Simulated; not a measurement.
# Zn4Th, a composed functional: a self-consistent calculation at fixed positions

Program: an electronic-structure code (development build), plane waves with its own PAW datasets. The cell matches entry 1527751 of the Crystallography Open Database, at 1.032 times its volume per atom.

## Input

Lengths are in Å, energies in eV and positions fractional. Keys for the starting density, mixing and convergence are left out.

```yaml
crystal:
  lattice:
    - [0.0, 4.304505, 0.0]
    - [4.304505, 0.0, 0.0]
    - [2.152252, 2.152252, -5.254325]
  atoms:
    - { symbol: Zn, position: [0.38, 0.38, 0.24] }
    - { symbol: Zn, position: [0.62, 0.62, 0.76] }
    - { symbol: Zn, position: [0.75, 0.25, 0.5] }
    - { symbol: Zn, position: [0.25, 0.75, 0.5] }
    - { symbol: Th, position: [0.0, 0.0, 0.0] }
kpoints:
  mp_grid: { grid: [5, 5, 4], shift: [0.5, 0.5, 0.0] }
magnetization:
  spin_polarized: false
scf:
  occupations: { method: fermi_dirac }
  lower_state_search: "off"
hamiltonian:
  pseudopotentials: { kind: paw }
  xc: { exchange: rpw86, correlation: none }
basis:
  ecutwfc: 420
```

## Result

- Free energy: -26414.4726 eV per cell, -5282.8945 eV per atom (its zero depends on the PAW datasets)
- Energy extrapolated to zero smearing: -26414.4345 eV per cell
- Valence electrons: 60
- k-points at the start of the run: 33
- Spin: not polarised

Electrons near each atom are the smooth valence density's integral over a sphere (radii in Å: Zn 1.40, Th 1.40). The spheres may overlap, only waves up to 11 Å⁻¹ are summed, and the values aren't ionic charges.

| Atom | Electrons |
|---|---|
| Zn 1 | 11.48 |
| Zn 2 | 11.48 |
| Zn 3 | 11.41 |
| Zn 4 | 11.41 |
| Th 5 | 8.41 |

Long-wave Fourier components of the smooth valence density, as its integral over the cell times exp(-iG·r), in electrons:

| h k l | d, Å | Re | Im |
|---|---|---|---|
| 0 0 1 | 5.254 | -11.8 | 0.00 |
| 0 1 1 | 3.983 | -8.18 | 0.00 |
| 1 0 1 | 3.983 | -8.18 | 0.00 |
| 0 1 0 | 3.983 | -8.18 | 0.00 |
| 1 0 0 | 3.983 | -8.18 | 0.00 |
| 1 1 1 | 3.044 | 3.70 | 0.00 |
| 1 -1 0 | 3.044 | 3.70 | 0.00 |
| 0 1 2 | 2.717 | 13.1 | 0.00 |
| 0 1 -1 | 2.717 | 13.2 | 0.00 |
| 1 0 2 | 2.717 | 13.1 | 0.00 |
| 1 0 -1 | 2.717 | 13.2 | 0.00 |
| 1 1 0 | 2.634 | 19.3 | 0.00 |
| 1 1 2 | 2.634 | 19.3 | 0.00 |
| 1 -1 1 | 2.634 | 19.3 | 0.00 |

This state isn't known to be the ground state.
